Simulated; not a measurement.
# EuP2Mn2, a composed functional: a self-consistent calculation at fixed positions

Program: an electronic-structure code (development build), plane waves with its own PAW datasets. The cell is strained, with displaced atoms. It was generated, and needn't be a real material.

## Input

Lengths are in Å, energies in eV and positions fractional. Keys for the starting density, mixing and convergence are left out.

```yaml
crystal:
  lattice:
    - [2.106903, 3.648751, 0.000576]
    - [-2.107884, 3.649318, -0.002088]
    - [0.004522, -0.001482, 7.15373]
  atoms:
    - { symbol: Eu, position: [0.95592, 0.02306, 0.995866] }
    - { symbol: P, position: [0.355688, 0.363457, 0.256219] }
    - { symbol: P, position: [0.669368, 0.694632, 0.745615] }
    - { symbol: Mn, position: [0.353532, 0.354729, 0.63877] }
    - { symbol: Mn, position: [0.701228, 0.614449, 0.388951] }
kpoints:
  mp_grid: { grid: [5, 5, 3], shift: [0.0, 0.0, 0.0] }
magnetization:
  spin_polarized: false
scf:
  occupations: { method: fermi_dirac }
  lower_state_search: standard
hamiltonian:
  pseudopotentials: { kind: paw }
  xc: { exchange: r2scan, correlation: pbe }
basis:
  ecutwfc: 500
```

## Result

- Free energy: -18096.6189 eV per cell, -3619.3238 eV per atom (its zero depends on the PAW datasets)
- Energy extrapolated to zero smearing: -18096.4685 eV per cell
- Valence electrons: 57
- k-points at the start of the run: 38
- Spin: not polarised

Electrons near each atom are the smooth valence density's integral over a sphere (radii in Å: Eu 1.40, P 1.39, Mn 1.40). The spheres may overlap, only waves up to 11 Å⁻¹ are summed, and the values aren't ionic charges.

| Atom | Electrons |
|---|---|
| Eu 1 | 14.60 |
| P 2 | 4.50 |
| P 3 | 4.58 |
| Mn 4 | 14.14 |
| Mn 5 | 14.15 |

Long-wave Fourier components of the smooth valence density, as its integral over the cell times exp(-iG·r), in electrons:

| h k l | d, Å | Re | Im |
|---|---|---|---|
| 0 0 1 | 7.154 | -4.95 | 2.11 |
| 0 1 0 | 3.650 | -7.26 | -2.67 |
| 1 0 0 | 3.649 | -2.57 | 5.11 |
| 1 1 0 | 3.649 | 1.31 | 2.67 |
| 0 0 2 | 3.577 | 5.94 | 0.66 |
| 0 1 -1 | 3.253 | 13.0 | -2.54 |
| 1 0 1 | 3.252 | 26.3 | -1.96 |
| 1 1 -1 | 3.251 | 26.1 | 2.32 |
| 1 1 1 | 3.250 | 4.41 | 2.14 |
| 0 1 1 | 3.250 | 28.3 | -0.36 |
| 1 0 -1 | 3.250 | 6.86 | 2.86 |
| 0 1 -2 | 2.556 | 22.1 | 1.89 |
| 1 0 2 | 2.556 | -6.34 | 8.13 |
| 1 1 -2 | 2.555 | -8.19 | -1.37 |

This state isn't known to be the ground state.
